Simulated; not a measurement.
# N, a composed functional: a self-consistent calculation at fixed positions

Program: an electronic-structure code (development build), plane waves with its own PAW datasets. The system is an isolated atom, molecule or cluster in a periodic box.

## Input

Lengths are in Å, energies in eV and positions fractional. Keys for the starting density, mixing and convergence are left out.

```yaml
crystal:
  lattice:
    - [8.049976, 0.0, 0.0]
    - [0.0, 8.049976, 0.0]
    - [0.0, 0.0, 8.049976]
  atoms:
    - { symbol: "N", position: [0.5, 0.5, 0.5], spin: 2.0 }
kpoints:
  mp_grid: { grid: [1, 1, 1], shift: [0.0, 0.0, 0.0] }
magnetization:
  spin_polarized: true
scf:
  occupations: { method: fermi_dirac, width: 0.012 }
hamiltonian:
  pseudopotentials: { kind: paw }
  xc: { exchange: r2scan, correlation: pbesol }
basis:
  ecutwfc: 500
total_charge: 1
```

## Result

- Free energy: -368.6833 eV per cell, -368.6833 eV per atom (its zero depends on the PAW datasets)
- Energy extrapolated to zero smearing: -368.6833 eV per cell
- Valence electrons: 4
- k-points at the start of the run: 1 (the crystal's symmetry wasn't imposed)
- Spin: collinear
- Total spin moment of the cell: about 2.0 μB

Electrons near each atom are the smooth valence density's integral over a sphere (radii in Å: N 1.02). The spheres may overlap, only waves up to 11 Å⁻¹ are summed, and the values aren't ionic charges. The spin moments are the program's own, from other spheres that don't overlap.

| Atom | Electrons | Spin moment, μB |
|---|---|---|
| N 1 | 3.50 | 2.00 |

Long-wave Fourier components of the smooth valence density, as its integral over the cell times exp(-iG·r), in electrons:

| h k l | d, Å | Re | Im |
|---|---|---|---|
| 0 0 1 | 8.050 | -3.80 | 0.00 |
| 0 1 0 | 8.050 | -3.80 | 0.00 |
| 1 0 0 | 8.050 | -3.77 | 0.00 |
| 0 1 1 | 5.692 | 3.56 | 0.00 |
| 0 1 -1 | 5.692 | 3.67 | 0.00 |
| 1 0 1 | 5.692 | 3.59 | 0.00 |
| 1 0 -1 | 5.692 | 3.59 | 0.00 |
| 1 1 0 | 5.692 | 3.59 | 0.00 |
| 1 -1 0 | 5.692 | 3.59 | 0.00 |
| 1 1 1 | 4.648 | -3.36 | 0.00 |
| 1 1 -1 | 4.648 | -3.47 | 0.00 |
| 1 -1 1 | 4.648 | -3.47 | 0.00 |
| 1 -1 -1 | 4.648 | -3.36 | 0.00 |
| 0 0 2 | 4.025 | 3.27 | 0.00 |

This state isn't known to be the ground state.
